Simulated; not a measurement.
# YHg2, a composed functional: a self-consistent calculation at fixed positions

Program: an electronic-structure code (development build), plane waves with its own PAW datasets. The cell is a known structure type with other elements put in, at an estimated volume. It was generated, and needn't be a real material.

## Input

Lengths are in Å, energies in eV and positions fractional. Keys for the starting density, mixing and convergence are left out.

```yaml
crystal:
  lattice:
    - [0.0, 3.305851, 3.305851]
    - [3.305851, 0.0, 3.305851]
    - [3.305851, 3.305851, 0.0]
  atoms:
    - { symbol: "Y", position: [0.0, 0.0, 0.0] }
    - { symbol: Hg, position: [0.25, 0.25, 0.25] }
    - { symbol: Hg, position: [0.75, 0.75, 0.75] }
kpoints:
  mp_grid: { grid: [5, 5, 5], shift: [0.0, 0.0, 0.0] }
magnetization:
  spin_polarized: false
scf:
  occupations: { method: fermi_dirac }
  lower_state_search: "off"
hamiltonian:
  pseudopotentials: { kind: paw }
  xc: { exchange: r2scan, correlation: pbesol }
basis:
  ecutwfc: 500
```

## Result

- Free energy: -31550.7152 eV per cell, -10516.9051 eV per atom (its zero depends on the PAW datasets)
- Energy extrapolated to zero smearing: -31550.6868 eV per cell
- Valence electrons: 51
- k-points at the start of the run: 10
- Spin: not polarised

Electrons near each atom are the smooth valence density's integral over a sphere (radii in Å: Y 1.40, Hg 1.40). The spheres may overlap, only waves up to 11 Å⁻¹ are summed, and the values aren't ionic charges.

| Atom | Electrons |
|---|---|
| Y 1 | 9.07 |
| Hg 2 | 18.79 |
| Hg 3 | 18.79 |

Long-wave Fourier components of the smooth valence density, as its integral over the cell times exp(-iG·r), in electrons:

| h k l | d, Å | Re | Im |
|---|---|---|---|
| 1 1 1 | 3.817 | 6.58 | 0.00 |
| 0 0 1 | 3.817 | 6.58 | 0.00 |
| 0 1 0 | 3.817 | 6.58 | 0.00 |
| 1 0 0 | 3.817 | 6.58 | 0.00 |
| 0 1 1 | 3.306 | -21.1 | 0.00 |
| 1 0 1 | 3.306 | -21.1 | 0.00 |
| 1 1 0 | 3.306 | -21.1 | 0.00 |
| 1 1 2 | 2.338 | 23.1 | 0.00 |
| 1 -1 0 | 2.338 | 23.1 | 0.00 |
| 0 1 -1 | 2.338 | 23.1 | 0.00 |
| 1 0 -1 | 2.338 | 23.1 | 0.00 |
| 1 2 1 | 2.338 | 23.1 | 0.00 |
| 2 1 1 | 2.338 | 23.1 | 0.00 |
| 1 -1 1 | 1.994 | 2.78 | 0.00 |

This state isn't known to be the ground state.
